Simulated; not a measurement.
# Au2Y2Ge2, PBE: a self-consistent calculation at fixed positions

Program: an electronic-structure code (development build), plane waves with its own PAW datasets. The cell is a known structure type with other elements put in, at an estimated volume. It was generated, and needn't be a real material.

## Input

Lengths are in Å, energies in eV and positions fractional. Keys for the starting density, mixing and convergence are left out.

```yaml
crystal:
  lattice:
    - [4.381888, 0.0, 0.0]
    - [0.0, 4.381888, 0.0]
    - [0.0, 0.0, 7.531047]
  atoms:
    - { symbol: Au, position: [0.0, 0.0, 0.0] }
    - { symbol: Au, position: [0.5, 0.5, 0.0] }
    - { symbol: "Y", position: [0.5, 0.0, 0.6616] }
    - { symbol: "Y", position: [0.0, 0.5, 0.3384] }
    - { symbol: Ge, position: [0.5, 0.0, 0.2197] }
    - { symbol: Ge, position: [0.0, 0.5, 0.7803] }
kpoints:
  mp_grid: { grid: [4, 4, 3], shift: [0.5, 0.5, 0.0] }
magnetization:
  spin_polarized: false
scf:
  occupations: { method: cold, width: 0.011 }
  lower_state_search: "off"
hamiltonian:
  pseudopotentials: { kind: paw }
  xc: pbe
basis:
  ecutwfc: 420
```

## Result

- Free energy: -42589.4124 eV per cell, -7098.2354 eV per atom (its zero depends on the PAW datasets)
- Energy extrapolated to zero smearing: -42589.4123 eV per cell
- Valence electrons: 88
- k-points at the start of the run: 6
- Spin: not polarised

Electrons near each atom are the smooth valence density's integral over a sphere (radii in Å: Au 1.40, Y 1.40, Ge 1.40). The spheres may overlap, only waves up to 11 Å⁻¹ are summed, and the values aren't ionic charges.

| Atom | Electrons |
|---|---|
| Au 1 | 17.81 |
| Au 2 | 17.81 |
| Y 3 | 8.72 |
| Y 4 | 8.72 |
| Ge 5 | 12.87 |
| Ge 6 | 12.87 |

Long-wave Fourier components of the smooth valence density, as the integral over the cell of the density times exp(-iG·r), in electrons:

| h k l | d, Å | Re | Im |
|---|---|---|---|
| 0 0 1 | 7.531 | 29.9 | 0.00 |
| 0 1 1 | 3.787 | 0.00 | -10.3 |
| 0 1 -1 | 3.787 | 0.00 | 10.3 |
| 1 0 1 | 3.787 | 0.00 | 10.3 |
| 1 0 -1 | 3.787 | 0.00 | -10.3 |
| 0 0 2 | 3.765 | 1.59 | 0.00 |
| 1 1 0 | 3.099 | -6.21 | 0.00 |
| 1 -1 0 | 3.099 | -6.21 | 0.00 |
| 1 1 1 | 2.865 | 24.1 | 0.00 |
| 1 1 -1 | 2.865 | 24.1 | 0.00 |
| 1 -1 1 | 2.865 | 24.1 | 0.00 |
| 1 -1 -1 | 2.865 | 24.1 | 0.00 |
| 0 1 2 | 2.856 | 0.00 | -15.6 |
| 0 1 -2 | 2.856 | 0.00 | 15.6 |

This state isn't known to be the ground state.
